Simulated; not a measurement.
# ZrNbF6, PBE with spin-orbit coupling: a self-consistent calculation at fixed positions

Program: an electronic-structure code (development build), plane waves with its own PAW datasets. The cell is a known structure type with other elements put in, at an estimated volume. It was generated, and needn't be a real material.

## Input

Lengths are in Å, energies in eV and positions fractional. Keys for the starting density, mixing and convergence are left out.

```yaml
crystal:
  lattice:
    - [5.464122, 0.0, 0.0]
    - [-2.732061, 4.732072, 0.0]
    - [0.0, -3.154711, 4.870192]
  atoms:
    - { symbol: Zr, position: [0.5, 0.0, 0.5] }
    - { symbol: Nb, position: [0.0, 0.0, 0.0], spin: 1, spin_axis: [-0.62561, -0.40725, 0.6654] }
    - { symbol: F, position: [0.3427, 0.4819, 0.2427] }
    - { symbol: F, position: [0.7608, 0.1035, 0.2427] }
    - { symbol: F, position: [0.1392, 0.9, 0.2427] }
    - { symbol: F, position: [0.6573, 0.5181, 0.7573] }
    - { symbol: F, position: [0.2392, 0.8965, 0.7573] }
    - { symbol: F, position: [0.8608, 0.1, 0.7573] }
kpoints:
  mp_grid: { grid: [4, 5, 4], shift: [0.5, 0.0, 0.0] }
magnetization:
  noncollinear: true
  spin_orbit: true
scf:
  occupations: { method: methfessel_paxton, width: 0.1819 }
hamiltonian:
  pseudopotentials: { kind: paw_fr }
  xc: pbe
basis:
  ecutwfc: 420
```

## Result

- Free energy: -13595.0264 eV per cell, -1699.3783 eV per atom (its zero depends on the PAW datasets)
- Energy extrapolated to zero smearing: -13595.0285 eV per cell
- Valence electrons: 67
- k-points at the start of the run: 40
- Spin: spinor wavefunctions
- Total spin moment of the cell: about (-0.4, -1.2, 2.7) μB

Electrons near each atom are the smooth valence density's integral over a sphere (radii in Å: Zr 1.40, Nb 1.40, F 0.96). The spheres may overlap, only waves up to 11 Å⁻¹ are summed, and the values aren't ionic charges. The spin moments are the program's own, under a smooth weight round each atom that overlaps its neighbours', so an atom can show some of a neighbour's spin and they needn't add up to the total.

| Atom | Electrons | Spin moment (x, y, z), μB |
|---|---|---|
| Zr 1 | 10.13 | -0.08, -0.25, 0.53 |
| Nb 2 | 11.98 | -0.17, -0.55, 1.18 |
| F 3 | 6.77 | -0.02, -0.07, 0.15 |
| F 4 | 6.77 | -0.02, -0.07, 0.15 |
| F 5 | 6.77 | -0.02, -0.07, 0.15 |
| F 6 | 6.77 | -0.02, -0.07, 0.15 |
| F 7 | 6.77 | -0.02, -0.07, 0.15 |
| F 8 | 6.77 | -0.02, -0.07, 0.15 |

Long-wave Fourier components of the smooth valence density, as its integral over the cell times exp(-iG·r), in electrons:

| h k l | d, Å | Re | Im |
|---|---|---|---|
| 0 0 1 | 4.870 | 2.87 | 0.00 |
| 0 1 -1 | 4.502 | 3.08 | 0.00 |
| 1 0 0 | 4.502 | 3.08 | 0.00 |
| 1 -1 0 | 4.502 | 3.08 | 0.00 |
| 0 1 0 | 3.972 | 23.6 | 0.00 |
| 1 0 -1 | 3.972 | 23.6 | 0.00 |
| 1 -1 1 | 3.972 | 23.6 | 0.00 |
| 1 0 1 | 2.892 | 5.79 | 0.00 |
| 1 -1 -1 | 2.892 | 5.79 | 0.00 |
| 0 1 -2 | 2.892 | 5.79 | 0.00 |
| 1 1 -1 | 2.732 | -2.09 | 0.00 |
| 1 -2 1 | 2.732 | -2.09 | 0.00 |
| 2 -1 0 | 2.732 | -2.09 | 0.00 |
| 0 1 1 | 2.486 | -0.22 | 0.00 |

This state isn't known to be the ground state.
